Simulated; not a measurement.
# CdRh, a composed functional: a self-consistent calculation at fixed positions

Program: an electronic-structure code (development build), plane waves with its own PAW datasets. The cell is a known structure type with other elements put in, at an estimated volume. It was generated, and needn't be a real material.

## Input

Lengths are in Å, energies in eV and positions fractional. Keys for the starting density, mixing and convergence are left out.

```yaml
crystal:
  lattice:
    - [3.085232, 0.0, 0.0]
    - [-1.542616, 2.671893, 0.0]
    - [0.0, 0.0, 4.779396]
  atoms:
    - { symbol: Cd, position: [0.3333, 0.6667, 0.5] }
    - { symbol: Rh, position: [0.0, 0.0, 0.0] }
kpoints:
  mp_grid: { grid: [7, 7, 4], shift: [0.0, 0.0, 0.5] }
magnetization:
  spin_polarized: false
scf:
  occupations: { method: fermi_dirac }
  lower_state_search: "off"
hamiltonian:
  pseudopotentials: { kind: paw }
  xc:
    exchange: { pbe: { weight: 1.0, kappa: 0.592, mu: 0.2329 } }
    correlation: lda
basis:
  ecutwfc: 420
```

## Result

- Free energy: -14770.7589 eV per cell, -7385.3794 eV per atom (its zero depends on the PAW datasets)
- Energy extrapolated to zero smearing: -14770.7293 eV per cell
- Valence electrons: 37
- k-points at the start of the run: 32
- Spin: not polarised

Electrons near each atom are the smooth valence density's integral over a sphere (radii in Å: Cd 1.40, Rh 1.40). The spheres may overlap, only waves up to 11 Å⁻¹ are summed, and the values aren't ionic charges.

| Atom | Electrons |
|---|---|
| Cd 1 | 18.77 |
| Rh 2 | 15.95 |

Long-wave Fourier components of the smooth valence density, as its integral over the cell times exp(-iG·r), in electrons:

| h k l | d, Å | Re | Im |
|---|---|---|---|
| 0 0 1 | 4.779 | -2.73 | 0.00 |
| 0 1 0 | 2.672 | 3.47 | 10.7 |
| 1 0 0 | 2.672 | 3.47 | -10.7 |
| 1 -1 0 | 2.672 | 3.46 | 10.7 |
| 0 0 2 | 2.390 | 19.7 | 0.00 |
| 0 1 1 | 2.332 | 13.8 | -9.50 |
| 0 1 -1 | 2.332 | 13.8 | -9.50 |
| 1 0 1 | 2.332 | 13.8 | 9.50 |
| 1 0 -1 | 2.332 | 13.8 | 9.50 |
| 1 -1 1 | 2.332 | 13.8 | -9.49 |
| 1 -1 -1 | 2.332 | 13.8 | -9.49 |
| 0 1 2 | 1.781 | 1.55 | 6.86 |
| 0 1 -2 | 1.781 | 1.55 | 6.86 |
| 1 0 2 | 1.781 | 1.55 | -6.86 |

This state isn't known to be the ground state.
